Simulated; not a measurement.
# SnTl2As2S6, PBE: a self-consistent calculation at fixed positions

Program: an electronic-structure code (development build), plane waves with its own PAW datasets. The cell matches entry 9012866 of the Crystallography Open Database, at 1.013 times its volume per atom.

## Input

Lengths are in Å, energies in eV and positions fractional. Keys for the starting density, mixing and convergence are left out.

```yaml
crystal:
  lattice:
    - [6.708616, 0.0, 0.0]
    - [-3.354308, 5.809832, 0.0]
    - [0.0, 0.0, 7.194689]
  atoms:
    - { symbol: Sn, position: [0.0, 0.0, 0.0] }
    - { symbol: Tl, position: [0.33333, 0.66667, 0.3823] }
    - { symbol: Tl, position: [0.66667, 0.33333, 0.6177] }
    - { symbol: As, position: [0.33333, 0.66667, 0.9266] }
    - { symbol: As, position: [0.66667, 0.33333, 0.0734] }
    - { symbol: S, position: [0.2051, 0.3346, 0.7684] }
    - { symbol: S, position: [0.6654, 0.8705, 0.7684] }
    - { symbol: S, position: [0.1295, 0.7949, 0.7684] }
    - { symbol: S, position: [0.7949, 0.6654, 0.2316] }
    - { symbol: S, position: [0.3346, 0.1295, 0.2316] }
    - { symbol: S, position: [0.8705, 0.2051, 0.2316] }
kpoints:
  mp_grid: { grid: [3, 3, 3], shift: [0.0, 0.0, 0.0] }
magnetization:
  spin_polarized: false
scf:
  occupations: { method: fermi_dirac }
  lower_state_search: "off"
hamiltonian:
  pseudopotentials: { kind: paw }
  xc: pbe
basis:
  ecutwfc: 420
```

## Result

- Free energy: -44040.4908 eV per cell, -4003.6810 eV per atom (its zero depends on the PAW datasets)
- Energy extrapolated to zero smearing: -44040.4897 eV per cell
- Valence electrons: 106
- k-points at the start of the run: 8
- Spin: not polarised

Electrons near each atom are the smooth valence density's integral over a sphere (radii in Å: Sn 1.40, Tl 1.40, As 1.40, S 1.32). The spheres may overlap, only waves up to 11 Å⁻¹ are summed, and the values aren't ionic charges.

| Atom | Electrons |
|---|---|
| Sn 1 | 12.24 |
| Tl 2 | 11.13 |
| Tl 3 | 11.13 |
| As 4 | 14.19 |
| As 5 | 14.19 |
| S 6 | 5.33 |
| S 7 | 5.33 |
| S 8 | 5.33 |
| S 9 | 5.33 |
| S 10 | 5.33 |
| S 11 | 5.33 |

Long-wave Fourier components of the smooth valence density, as its integral over the cell times exp(-iG·r), in electrons:

| h k l | d, Å | Re | Im |
|---|---|---|---|
| 0 0 1 | 7.195 | 23.7 | 0.00 |
| 0 1 0 | 5.810 | -7.70 | 0.00 |
| 1 0 0 | 5.810 | -7.70 | 0.00 |
| 1 -1 0 | 5.810 | -7.70 | 0.00 |
| 0 1 1 | 4.520 | 2.02 | 0.00 |
| 0 1 -1 | 4.520 | 12.2 | 0.00 |
| 1 0 1 | 4.520 | 12.2 | 0.00 |
| 1 0 -1 | 4.520 | 2.02 | 0.00 |
| 1 -1 1 | 4.520 | 2.02 | 0.00 |
| 1 -1 -1 | 4.520 | 12.2 | 0.00 |
| 0 0 2 | 3.597 | 4.22 | 0.00 |
| 1 1 0 | 3.354 | 38.7 | 0.00 |
| 1 -2 0 | 3.354 | 38.7 | 0.00 |
| 2 -1 0 | 3.354 | 38.7 | 0.00 |

This state isn't known to be the ground state.
